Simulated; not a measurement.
# Ni2O8S2, PBE: a self-consistent calculation at fixed positions

Program: an electronic-structure code (development build), plane waves with its own PAW datasets. The cell is strained, with displaced atoms. It was generated, and needn't be a real material.

## Input

Lengths are in Å, energies in eV and positions fractional. Keys for the starting density, mixing and convergence are left out.

```yaml
crystal:
  lattice:
    - [2.644292, 3.883133, 0.006967]
    - [2.47848, -3.774135, -0.039402]
    - [0.039878, -0.037476, -6.432606]
  atoms:
    - { symbol: Ni, position: [0.012272, 0.026928, 0.003519] }
    - { symbol: Ni, position: [0.033833, 0.017146, 0.505541] }
    - { symbol: O, position: [0.233107, 0.737609, 0.990359] }
    - { symbol: O, position: [0.767938, 0.286145, 0.48054] }
    - { symbol: O, position: [0.770828, 0.266313, 0.008136] }
    - { symbol: O, position: [0.245999, 0.745613, 0.521185] }
    - { symbol: S, position: [0.342826, 0.632061, 0.759549] }
    - { symbol: S, position: [0.659069, 0.365891, 0.263353] }
    - { symbol: O, position: [0.750065, 0.789112, 0.762536] }
    - { symbol: O, position: [0.297528, 0.214153, 0.241428] }
    - { symbol: O, position: [0.766483, 0.705282, 0.238564] }
    - { symbol: O, position: [0.200297, 0.254148, 0.74069] }
kpoints:
  mp_grid: { grid: [4, 4, 3], shift: [0.0, 0.5, 0.5] }
magnetization:
  spin_polarized: false
scf:
  occupations: { method: fermi_dirac }
  lower_state_search: "off"
hamiltonian:
  pseudopotentials: { kind: paw }
  xc: pbe
basis:
  ecutwfc: 420
```

## Result

- Free energy: -18009.9020 eV per cell, -1500.8252 eV per atom (its zero depends on the PAW datasets)
- Energy extrapolated to zero smearing: -18009.7967 eV per cell
- Valence electrons: 96
- k-points at the start of the run: 24
- Spin: not polarised

Electrons near each atom are the smooth valence density's integral over a sphere (radii in Å: Ni 1.38, O 0.95, S 1.32). The spheres may overlap, only waves up to 11 Å⁻¹ are summed, and the values aren't ionic charges.

| Atom | Electrons |
|---|---|
| Ni 1 | 18.18 |
| Ni 2 | 18.05 |
| O 3 | 5.62 |
| O 4 | 5.76 |
| O 5 | 5.59 |
| O 6 | 5.64 |
| S 7 | 6.95 |
| S 8 | 8.47 |
| O 9 | 5.61 |
| O 10 | 5.83 |
| O 11 | 6.01 |
| O 12 | 5.84 |

Long-wave Fourier components of the smooth valence density, as its integral over the cell times exp(-iG·r), in electrons:

| h k l | d, Å | Re | Im |
|---|---|---|---|
| 0 0 1 | 6.432 | 0.82 | 0.34 |
| 1 0 0 | 4.342 | 28.9 | -3.91 |
| 0 1 0 | 4.172 | 24.0 | -4.29 |
| 1 -1 0 | 3.826 | 26.3 | -2.23 |
| 1 0 1 | 3.605 | 7.33 | 4.89 |
| 1 0 -1 | 3.592 | -6.01 | -0.12 |
| 0 1 1 | 3.528 | -5.61 | 1.63 |
| 0 1 -1 | 3.473 | 6.10 | -1.57 |
| 1 -1 -1 | 3.306 | 12.2 | 2.74 |
| 1 -1 1 | 3.271 | -11.0 | 4.05 |
| 0 0 2 | 3.216 | 22.7 | -1.83 |
| 1 0 2 | 2.589 | 25.2 | -5.57 |
| 1 0 -2 | 2.579 | 29.8 | -2.26 |
| 0 1 2 | 2.569 | 24.7 | -4.85 |

This state isn't known to be the ground state.
